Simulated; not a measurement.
# Co2VGa, a composed functional: a self-consistent calculation at fixed positions

Program: an electronic-structure code (development build), plane waves with its own PAW datasets. The cell is strained, with displaced atoms. It was generated, and needn't be a real material.

## Input

Lengths are in Å, energies in eV and positions fractional. Keys for the starting density, mixing and convergence are left out.

```yaml
crystal:
  lattice:
    - [-0.004548, 2.865057, 2.85233]
    - [2.86151, 0.011434, 2.836348]
    - [2.85612, 2.843685, 0.016824]
  atoms:
    - { symbol: Co, position: [0.27042, 0.256549, 0.231257] }
    - { symbol: Co, position: [0.753644, 0.794584, 0.739433] }
    - { symbol: V, position: [0.49173, 0.475995, 0.518301] }
    - { symbol: Ga, position: [0.995848, 0.009539, 1.6e-05] }
kpoints:
  mp_grid: { grid: [3, 3, 3], shift: [0, 0, 0] }
magnetization:
  spin_polarized: false
scf:
  occupations: { method: fermi_dirac, width: 0.0877 }
hamiltonian:
  pseudopotentials: { kind: paw }
  xc:
    exchange: pbe
    correlation: pbe
    exx: [{ coeff: 0.334, omega: 0.838 }, { coeff: 0.03 }]
basis:
  ecutwfc: 420
```

## Result

The hybrid ran on the mesh above. Its free energy and density were then corrected to a 5×6×6 mesh, by adding the change that a PBE run showed between the two meshes.

- Free energy: -16941.8784 eV per cell, -4235.4696 eV per atom (its zero depends on the PAW datasets)
- Valence electrons: 60
- k-points at the start of the run: 14
- Spin: not polarised

Electrons near each atom are the smooth valence density's integral over a sphere (radii in Å: Co 1.39, V 1.40, Ga 1.40). The spheres may overlap, only waves up to 11 Å⁻¹ are summed, and the values aren't ionic charges.

| Atom | Electrons |
|---|---|
| Co 1 | 17.16 |
| Co 2 | 17.19 |
| V 3 | 12.50 |
| Ga 4 | 12.61 |

Long-wave Fourier components of the smooth valence density, as the integral over the cell of the density times exp(-iG·r), in electrons:

| h k l | d, Å | Re | Im |
|---|---|---|---|
| 1 0 0 | 3.305 | -0.68 | -0.11 |
| 1 1 1 | 3.298 | -1.70 | -0.76 |
| 0 1 0 | 3.280 | 3.95 | -2.42 |
| 0 0 1 | 3.272 | 1.47 | 1.08 |
| 0 1 1 | 2.861 | -7.57 | 1.45 |
| 1 0 1 | 2.849 | -7.90 | -0.69 |
| 1 1 0 | 2.836 | -7.30 | 7.13 |
| 1 -1 0 | 2.022 | 31.6 | 1.67 |
| 2 1 1 | 2.021 | 31.5 | -3.48 |
| 1 1 2 | 2.015 | 31.8 | -1.39 |
| 1 2 1 | 2.014 | 30.4 | -4.98 |
| 1 0 -1 | 2.014 | 31.5 | -2.09 |
| 0 1 -1 | 1.998 | 30.8 | -3.73 |
| 1 -1 -1 | 1.726 | 4.80 | 0.44 |

This state isn't known to be the ground state. Spin polarisation was switched off, and a magnetic state may lie much lower.
